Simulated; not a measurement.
# Rb2Te8Zn2Cd2Ge2Li4S8, r2SCAN: a self-consistent calculation at fixed positions

Program: an electronic-structure code (development build), plane waves with its own PAW datasets. The cell is a stack of two films. It was generated, and needn't be a real material.

## Input

Lengths are in Å, energies in eV and positions fractional. Keys for the starting density, mixing and convergence are left out.

```yaml
crystal:
  lattice:
    - [11.353029, -0.003885, -0.07015]
    - [0.002718, -7.578395, -0.032787]
    - [-0.062194, 0.041558, 10.131789]
  atoms:
    - { symbol: Rb, position: [0.060657, 0.052598, 0.093368] }
    - { symbol: Rb, position: [0.558669, 0.084731, 0.371605] }
    - { symbol: Te, position: [0.319122, 0.602641, 0.21894] }
    - { symbol: Te, position: [0.820132, 0.596102, 0.226102] }
    - { symbol: Zn, position: [0.053079, 0.686831, 0.471252] }
    - { symbol: Zn, position: [0.557847, 0.559966, 0.536294] }
    - { symbol: Te, position: [0.228413, 0.906021, 0.411881] }
    - { symbol: Te, position: [0.752258, 0.275791, 0.020766] }
    - { symbol: Te, position: [0.377688, 0.268781, 0.042014] }
    - { symbol: Te, position: [0.882872, 0.880211, 0.417508] }
    - { symbol: Te, position: [0.066364, 0.476231, 0.26312] }
    - { symbol: Te, position: [0.551391, 0.636893, 0.202218] }
    - { symbol: Cd, position: [0.87278, 0.593108, 0.583352] }
    - { symbol: Cd, position: [0.379468, 0.847797, 0.577687] }
    - { symbol: Ge, position: [0.596621, 0.565712, 0.771737] }
    - { symbol: Ge, position: [0.090385, 0.891695, 0.785587] }
    - { symbol: Li, position: [0.236032, 0.329385, 0.678986] }
    - { symbol: Li, position: [0.43861, 0.029407, 0.883011] }
    - { symbol: Li, position: [0.895051, 0.398914, 0.864241] }
    - { symbol: Li, position: [0.717794, 0.033387, 0.665486] }
    - { symbol: S, position: [0.02601, 0.571336, 0.77008] }
    - { symbol: S, position: [0.544084, 0.806301, 0.761719] }
    - { symbol: S, position: [0.411895, 0.378788, 0.838062] }
    - { symbol: S, position: [0.157521, 0.045878, 0.635197] }
    - { symbol: S, position: [0.66583, 0.375104, 0.67077] }
    - { symbol: S, position: [0.896265, 0.074608, 0.811125] }
    - { symbol: S, position: [0.729687, 0.492044, 0.939059] }
    - { symbol: S, position: [0.21434, 0.857665, 0.919867] }
kpoints:
  mp_grid: { grid: [2, 3, 2], shift: [0.0, 0.5, 0.0] }
magnetization:
  spin_polarized: false
scf:
  occupations: { method: gaussian, width: 0.0462 }
  lower_state_search: "off"
hamiltonian:
  pseudopotentials: { kind: paw }
  xc: r2scan
basis:
  ecutwfc: 500
```

## Result

- Free energy: -102373.2252 eV per cell, -3656.1866 eV per atom (its zero depends on the PAW datasets)
- Energy extrapolated to zero smearing: -102373.2252 eV per cell
- Valence electrons: 298
- k-points at the start of the run: 8
- Spin: not polarised

Electrons near each atom are the smooth valence density's integral over a sphere (radii in Å: Rb 1.40, Te 1.40, Zn 1.40, Cd 1.40, Ge 1.40, Li 1.40, S 1.32). The spheres may overlap, only waves up to 11 Å⁻¹ are summed, and the values aren't ionic charges.

| Atom | Electrons |
|---|---|
| Rb 1 | 7.49 |
| Rb 2 | 7.44 |
| Te 3 | 14.03 |
| Te 4 | 13.99 |
| Zn 5 | 11.35 |
| Zn 6 | 11.22 |
| Te 7 | 14.22 |
| Te 8 | 14.81 |
| Te 9 | 14.24 |
| Te 10 | 14.16 |
| Te 11 | 14.08 |
| Te 12 | 14.10 |
| Cd 13 | 18.69 |
| Cd 14 | 18.79 |
| Ge 15 | 14.03 |
| Ge 16 | 13.50 |
| Li 17 | 2.45 |
| Li 18 | 2.64 |
| Li 19 | 3.30 |
| Li 20 | 2.41 |
| S 21 | 5.24 |
| S 22 | 5.68 |
| S 23 | 5.39 |
| S 24 | 5.55 |
| S 25 | 5.70 |
| S 26 | 5.19 |
| S 27 | 6.28 |
| S 28 | 5.58 |

Long-wave Fourier components of the smooth valence density, as its integral over the cell times exp(-iG·r), in electrons:

| h k l | d, Å | Re | Im |
|---|---|---|---|
| 1 0 0 | 11.352 | 2.08 | 1.45 |
| 0 0 1 | 10.131 | -26.5 | -2.03 |
| 1 0 -1 | 7.605 | -6.06 | 11.6 |
| 0 1 0 | 7.578 | -37.1 | 56.9 |
| 1 0 1 | 7.513 | -24.0 | -1.06 |
| 1 1 0 | 6.305 | 25.8 | -32.3 |
| 1 -1 0 | 6.301 | 1.91 | -54.3 |
| 0 1 -1 | 6.093 | -16.4 | -83.4 |
| 0 1 1 | 6.044 | -7.55 | -44.0 |
| 2 0 0 | 5.676 | 10.9 | 11.5 |
| 1 1 -1 | 5.386 | -3.56 | -13.3 |
| 1 -1 1 | 5.351 | 40.1 | 20.4 |
| 1 -1 -1 | 5.350 | -7.27 | 7.94 |
| 1 1 1 | 5.320 | 38.9 | 22.8 |

This state isn't known to be the ground state.
